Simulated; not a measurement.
# Cu2Br6Te2, a composed functional: a self-consistent calculation at fixed positions

Program: an electronic-structure code (development build), plane waves with its own PAW datasets. The cell is a slab in vacuum. It was generated, and needn't be a real material.

## Input

Lengths are in Å, energies in eV and positions fractional. Keys for the starting density, mixing and convergence are left out.

```yaml
crystal:
  lattice:
    - [7.353264, 0.0, 0.0]
    - [3.583475, -6.451609, 0.0]
    - [0.0, 0.0, 21.49175394]
  atoms:
    - { symbol: Cu, position: [0.888895, 0.882685, 0.46996344] }
    - { symbol: Cu, position: [0.170385, 0.201036, 0.60449947] }
    - { symbol: Br, position: [0.03783, 0.027258, 0.53709354] }
    - { symbol: Br, position: [0.007725, 0.601074, 0.53444694] }
    - { symbol: Br, position: [0.692298, 0.722165, 0.41693072] }
    - { symbol: Br, position: [0.733702, 0.163354, 0.40663123] }
    - { symbol: Br, position: [0.257392, 0.647307, 0.39550053] }
    - { symbol: Br, position: [0.481524, 0.096925, 0.55131808] }
    - { symbol: Te, position: [0.196487, 0.205041, 0.40295499] }
    - { symbol: Te, position: [0.534146, 0.518987, 0.54847244] }
kpoints:
  mp_grid: { grid: [3, 3, 1], shift: [0.0, 0.5, 0.0] }
magnetization:
  spin_polarized: false
scf:
  occupations: { method: fermi_dirac, width: 0.0263 }
  lower_state_search: "off"
hamiltonian:
  pseudopotentials: { kind: paw }
  xc: { exchange: pbe, correlation: none }
efield:
  axis: 3
  dipole_correction: true
  amplitude: 0.271
basis:
  ecutwfc: 420
```

## Result

- Free energy: -43398.6383 eV per cell, -4339.8638 eV per atom (its zero depends on the PAW datasets)
- Energy extrapolated to zero smearing: -43398.6092 eV per cell
- Valence electrons: 112
- k-points at the start of the run: 5
- Spin: not polarised

Electrons near each atom are the smooth valence density's integral over a sphere (radii in Å: Cu 1.40, Br 1.40, Te 1.40). The spheres may overlap, only waves up to 11 Å⁻¹ are summed, and the values aren't ionic charges.

| Atom | Electrons |
|---|---|
| Cu 1 | 18.65 |
| Cu 2 | 18.16 |
| Br 3 | 6.06 |
| Br 4 | 6.03 |
| Br 5 | 5.89 |
| Br 6 | 6.00 |
| Br 7 | 5.85 |
| Br 8 | 5.97 |
| Te 9 | 13.68 |
| Te 10 | 13.71 |

Long-wave Fourier components of the smooth valence density, as its integral over the cell times exp(-iG·r), in electrons:

| h k l | d, Å | Re | Im |
|---|---|---|---|
| 0 0 1 | 21.492 | -98.5 | -2.70 |
| 0 0 2 | 10.746 | 63.9 | 2.98 |
| 0 0 3 | 7.164 | -22.4 | -0.45 |
| 0 1 0 | 6.452 | 12.8 | -11.9 |
| 1 0 0 | 6.428 | 15.7 | -11.1 |
| 1 1 0 | 6.349 | -7.75 | 0.15 |
| 0 1 1 | 6.179 | -3.60 | 4.43 |
| 0 1 -1 | 6.179 | -19.1 | 9.83 |
| 1 0 1 | 6.159 | -7.84 | 4.44 |
| 1 0 -1 | 6.159 | -19.9 | 8.14 |
| 1 1 1 | 6.089 | 13.8 | -4.86 |
| 1 1 -1 | 6.089 | -4.30 | -1.17 |
| 0 1 2 | 5.531 | -4.97 | 11.0 |
| 0 1 -2 | 5.531 | 20.5 | -0.98 |

This state isn't known to be the ground state.
